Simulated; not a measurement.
# Sb2Ni4, RPBE +U: a self-consistent calculation at fixed positions

Program: an electronic-structure code (development build), plane waves with its own PAW datasets. The cell is a known structure type with other elements put in, then strained and with its atoms displaced. It was generated, and needn't be a real material.

## Input

Lengths are in Å, energies in eV and positions fractional. Keys for the starting density, mixing and convergence are left out.

```yaml
crystal:
  lattice:
    - [0.010052, 3.57012, 3.59194]
    - [3.584844, 0.023955, 3.578038]
    - [3.603946, 3.57532, 0.004852]
  atoms:
    - { symbol: Sb, position: [0.032867, 0.982208, 0.983164] }
    - { symbol: Sb, position: [0.230187, 0.242925, 0.24654] }
    - { symbol: Ni, position: [0.621814, 0.637737, 0.62873] }
    - { symbol: Ni, position: [0.092755, 0.622777, 0.643682] }
    - { symbol: Ni, position: [0.654801, 0.611429, 0.144576] }
    - { symbol: Ni, position: [0.655057, 0.086438, 0.620119] }
kpoints:
  mp_grid: { grid: [4, 5, 4], shift: [0.0, 0.5, 0.5] }
magnetization:
  spin_polarized: false
scf:
  occupations: { method: cold, width: 0.028 }
  lower_state_search: "off"
hamiltonian:
  pseudopotentials: { kind: paw }
  xc: rpbe
  hubbard:
    projectors: all-electron-ortho-atomic
    sites: [{ species: Ni, l: d, u_eff: 6.27 }]
basis:
  ecutwfc: 420
```

## Result

- Free energy: -36353.1775 eV per cell, -6058.8629 eV per atom (its zero depends on the PAW datasets)
- Energy extrapolated to zero smearing: -36353.1774 eV per cell
- Valence electrons: 102
- k-points at the start of the run: 40
- Spin: not polarised

Electrons near each atom are the smooth valence density's integral over a sphere (radii in Å: Sb 1.40, Ni 1.38). The spheres may overlap, only waves up to 11 Å⁻¹ are summed, and the values aren't ionic charges.

| Atom | Electrons |
|---|---|
| Sb 1 | 12.99 |
| Sb 2 | 12.99 |
| Ni 3 | 17.76 |
| Ni 4 | 17.79 |
| Ni 5 | 17.76 |
| Ni 6 | 17.78 |

Eigenvalues of the Hubbard occupation matrices (for one spin):

- Ni 3 3d: 0.90 0.92 0.92 0.92 0.93
- Ni 4 3d: 0.86 0.91 0.93 0.93 0.94
- Ni 5 3d: 0.88 0.91 0.92 0.93 0.94
- Ni 6 3d: 0.85 0.92 0.92 0.93 0.94

Long-wave Fourier components of the smooth valence density, as its integral over the cell times exp(-iG·r), in electrons:

| h k l | d, Å | Re | Im |
|---|---|---|---|
| 1 1 1 | 4.146 | -12.2 | -11.2 |
| 0 0 1 | 4.138 | -10.9 | 12.0 |
| 1 0 0 | 4.130 | -3.59 | 14.7 |
| 0 1 0 | 4.109 | -8.36 | 14.9 |
| 0 1 1 | 3.589 | -6.73 | 1.11 |
| 1 1 0 | 3.583 | -6.27 | -2.92 |
| 1 0 1 | 3.561 | 0.94 | -3.04 |
| 1 0 -1 | 2.539 | 15.1 | -6.89 |
| 1 1 2 | 2.538 | 15.7 | 9.31 |
| 1 2 1 | 2.532 | 15.5 | 0.37 |
| 2 1 1 | 2.532 | 14.1 | -8.43 |
| 0 1 -1 | 2.519 | 15.5 | -4.07 |
| 1 -1 0 | 2.518 | 15.5 | -0.99 |
| 0 1 2 | 2.168 | 27.9 | 18.0 |

This state isn't known to be the ground state.
